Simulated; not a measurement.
# Yb2In2Ag4, PBE: a self-consistent calculation at fixed positions

Program: an electronic-structure code (development build), plane waves with its own PAW datasets. The cell is a known structure type with other elements put in, at an estimated volume. It was generated, and needn't be a real material.

## Input

Lengths are in Å, energies in eV and positions fractional. Keys for the starting density, mixing and convergence are left out.

```yaml
crystal:
  lattice:
    - [0.0, 3.40503926, 3.40503926]
    - [6.81007853, 0.0, 6.81007853]
    - [3.40503926, 3.40503926, 0.0]
  atoms:
    - { symbol: Yb, position: [0.5, 0.25, 0.5] }
    - { symbol: Yb, position: [0.5, 0.75, 0.5] }
    - { symbol: In, position: [0.0, 0.0, 0.0] }
    - { symbol: In, position: [0.0, 0.5, 0.0] }
    - { symbol: Ag, position: [0.25, 0.125, 0.25] }
    - { symbol: Ag, position: [0.25, 0.625, 0.25] }
    - { symbol: Ag, position: [0.75, 0.375, 0.75] }
    - { symbol: Ag, position: [0.75, 0.875, 0.75] }
kpoints:
  mp_grid: { grid: [5, 3, 5], shift: [0.0, 0.5, 0.0] }
magnetization:
  spin_polarized: true
scf:
  occupations: { method: fermi_dirac }
hamiltonian:
  pseudopotentials: { kind: paw }
  xc: pbe
basis:
  ecutwfc: 420
```

## Result

- Free energy: -69150.0779 eV per cell, -8643.7597 eV per atom (its zero depends on the PAW datasets)
- Energy extrapolated to zero smearing: -69149.9191 eV per cell
- Valence electrons: 150
- k-points at the start of the run: 24
- Spin: collinear, with every site's spin moment under 0.01 μB

Electrons near each atom are the smooth valence density's integral over a sphere (radii in Å: Yb 1.40, In 1.40, Ag 1.40). The spheres may overlap, only waves up to 11 Å⁻¹ are summed, and the values aren't ionic charges.

| Atom | Electrons |
|---|---|
| Yb 1 | 22.14 |
| Yb 2 | 22.14 |
| In 3 | 11.55 |
| In 4 | 11.55 |
| Ag 5 | 18.17 |
| Ag 6 | 18.17 |
| Ag 7 | 18.17 |
| Ag 8 | 18.17 |

Long-wave Fourier components of the smooth valence density, as its integral over the cell times exp(-iG·r), in electrons:

| h k l | d, Å | Re | Im |
|---|---|---|---|
| 0 2 0 | 3.932 | -19.1 | 0.00 |
| 0 0 1 | 3.932 | -19.1 | 0.00 |
| 1 2 1 | 3.932 | -19.1 | 0.00 |
| 1 0 0 | 3.932 | -19.1 | 0.00 |
| 0 2 1 | 3.405 | -2.94 | 0.00 |
| 1 0 1 | 3.405 | -2.94 | 0.00 |
| 1 2 0 | 3.405 | -2.94 | 0.00 |
| 0 2 -1 | 2.408 | 81.8 | 0.00 |
| 1 4 1 | 2.408 | 81.8 | 0.00 |
| 1 -2 0 | 2.408 | 81.8 | 0.00 |
| 1 2 2 | 2.408 | 81.8 | 0.00 |
| 1 0 -1 | 2.408 | 81.8 | 0.00 |
| 2 2 1 | 2.408 | 81.8 | 0.00 |
| 0 4 1 | 2.053 | -14.7 | 0.00 |

This state isn't known to be the ground state.
